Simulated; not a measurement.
# Fe2, PBEsol: a self-consistent calculation at fixed positions

Program: an electronic-structure code (development build), plane waves with its own PAW datasets. The cell is a known structure type with other elements put in, at an estimated volume. It was generated, and needn't be a real material.

## Input

Lengths are in Å, energies in eV and positions fractional. Keys for the starting density, mixing and convergence are left out.

```yaml
crystal:
  lattice:
    - [0.0, 1.893355, 1.893355]
    - [1.893355, 0.0, 1.893355]
    - [3.78671, 3.78671, 0.0]
  atoms:
    - { symbol: Fe, position: [0.0, 0.0, 0.0], spin: 3.83, spin_axis: [-0.59296, -0.48952, -0.63935] }
    - { symbol: Fe, position: [0.0, 0.0, 0.5], spin: 3.83, spin_axis: [-0.28418, -0.61569, 0.73496] }
kpoints:
  mp_grid: { grid: [8, 8, 4], shift: [0.0, 0.0, 0.5] }
magnetization:
  noncollinear: true
  spin_orbit: false
scf:
  occupations: { method: fermi_dirac, width: 0.0315 }
hamiltonian:
  pseudopotentials: { kind: paw }
  xc: pbesol
basis:
  ecutwfc: 420
```

## Result

The moments were held by a constraint that the input above leaves out: spin_locking {"lock_directions": true}.

- Free energy: -8896.8162 eV per cell, -4448.4081 eV per atom (its zero depends on the PAW datasets)
- Energy extrapolated to zero smearing: -8896.8108 eV per cell
- Valence electrons: 32
- k-points at the start of the run: 256 (the crystal's symmetry wasn't imposed)
- Spin: spinor wavefunctions
- Total spin moment of the cell: about (-2.2, -2.8, 0.2) μB

Electrons near each atom are the smooth valence density's integral over a sphere (radii in Å: Fe 1.40). The spheres may overlap, only waves up to 11 Å⁻¹ are summed, and the values aren't ionic charges. The spin moments are the program's own, under a smooth weight round each atom that overlaps its neighbours', so an atom can show some of a neighbour's spin and they needn't add up to the total.

| Atom | Electrons | Spin moment (x, y, z), μB |
|---|---|---|
| Fe 1 | 15.54 | -1.48, -1.22, -1.58 |
| Fe 2 | 15.54 | -0.71, -1.53, 1.82 |

Long-wave Fourier components of the smooth valence density, as its integral over the cell times exp(-iG·r), in electrons:

| h k l | d, Å | Re | Im |
|---|---|---|---|
| 0 0 2 | 2.186 | 18.1 | 0.00 |
| 0 1 0 | 2.186 | 18.1 | 0.00 |
| 1 0 0 | 2.186 | 18.1 | 0.00 |
| 1 1 2 | 2.186 | 18.1 | 0.00 |
| 0 1 2 | 1.893 | 15.8 | 0.00 |
| 1 0 2 | 1.893 | 15.8 | 0.00 |
| 1 1 0 | 1.893 | 15.8 | 0.00 |
| 0 1 -2 | 1.339 | 9.93 | 0.00 |
| 1 0 -2 | 1.339 | 9.93 | 0.00 |
| 1 1 4 | 1.339 | 9.93 | 0.00 |
| 1 2 2 | 1.339 | 9.92 | 0.00 |
| 1 -1 0 | 1.339 | 9.92 | 0.00 |
| 2 1 2 | 1.339 | 9.92 | 0.00 |
| 1 1 -2 | 1.142 | 7.08 | 0.00 |
